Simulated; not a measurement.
# Ho2P2O8, a composed functional: a self-consistent calculation at fixed positions

Program: an electronic-structure code (development build), plane waves with its own PAW datasets. The cell is a known structure type with other elements put in, at an estimated volume. It was generated, and needn't be a real material.

## Input

Lengths are in Å, energies in eV and positions fractional. Keys for the starting density, mixing and convergence are left out.

```yaml
crystal:
  lattice:
    - [-3.38861195, 3.38861195, 2.97303141]
    - [3.38861195, -3.38861195, 2.97303141]
    - [3.38861195, 3.38861195, -2.97303141]
  atoms:
    - { symbol: Ho, position: [0.875, 0.125, 0.75] }
    - { symbol: Ho, position: [0.125, 0.875, 0.25] }
    - { symbol: P, position: [0.625, 0.375, 0.25] }
    - { symbol: P, position: [0.375, 0.625, 0.75] }
    - { symbol: O, position: [0.6435, 0.216, 0.4275] }
    - { symbol: O, position: [0.216, 0.2885, 0.5725] }
    - { symbol: O, position: [0.2885, 0.216, 0.0725] }
    - { symbol: O, position: [0.216, 0.6435, 0.9275] }
    - { symbol: O, position: [0.3565, 0.784, 0.5725] }
    - { symbol: O, position: [0.784, 0.3565, 0.0725] }
    - { symbol: O, position: [0.7115, 0.784, 0.9275] }
    - { symbol: O, position: [0.784, 0.7115, 0.4275] }
kpoints:
  mp_grid: { grid: [4, 4, 4], shift: [0.5, 0.5, 0.5] }
magnetization:
  spin_polarized: false
scf:
  occupations: { method: fermi_dirac }
  lower_state_search: "off"
hamiltonian:
  pseudopotentials: { kind: paw }
  xc: { exchange: { slater: 0.8, pbe: 0.2 }, correlation: vwn5 }
basis:
  ecutwfc: 420
```

## Result

- Free energy: -28274.8071 eV per cell, -2356.2339 eV per atom (its zero depends on the PAW datasets)
- Energy extrapolated to zero smearing: -28274.0501 eV per cell
- Valence electrons: 100
- k-points at the start of the run: 11
- Spin: not polarised

Electrons near each atom are the smooth valence density's integral over a sphere (radii in Å: Ho 1.40, P 1.39, O 0.95). The spheres may overlap, only waves up to 11 Å⁻¹ are summed, and the values aren't ionic charges.

| Atom | Electrons |
|---|---|
| Ho 1 | 19.07 |
| Ho 2 | 19.07 |
| P 3 | 10.02 |
| P 4 | 10.02 |
| O 5 | 5.93 |
| O 6 | 5.93 |
| O 7 | 5.93 |
| O 8 | 5.93 |
| O 9 | 5.93 |
| O 10 | 5.93 |
| O 11 | 5.93 |
| O 12 | 5.93 |

Long-wave Fourier components of the smooth valence density, as its integral over the cell times exp(-iG·r), in electrons:

| h k l | d, Å | Re | Im |
|---|---|---|---|
| 0 1 0 | 4.470 | 14.8 | 0.00 |
| 0 1 -1 | 4.470 | -14.8 | 0.00 |
| 1 0 0 | 4.470 | 14.8 | 0.00 |
| 1 0 -1 | 4.470 | 14.8 | 0.00 |
| 1 -1 -1 | 3.389 | 40.4 | 0.00 |
| 1 -1 1 | 3.389 | -40.4 | 0.00 |
| 0 1 1 | 2.700 | 6.67 | 0.00 |
| 0 1 -2 | 2.700 | -6.67 | 0.00 |
| 1 0 1 | 2.700 | -6.67 | 0.00 |
| 1 0 -2 | 2.700 | -6.67 | 0.00 |
| 1 -2 0 | 2.700 | -6.67 | 0.00 |
| 1 -2 1 | 2.700 | -6.67 | 0.00 |
| 2 -1 0 | 2.700 | -6.67 | 0.00 |
| 2 -1 -1 | 2.700 | 6.67 | 0.00 |

This state isn't known to be the ground state.
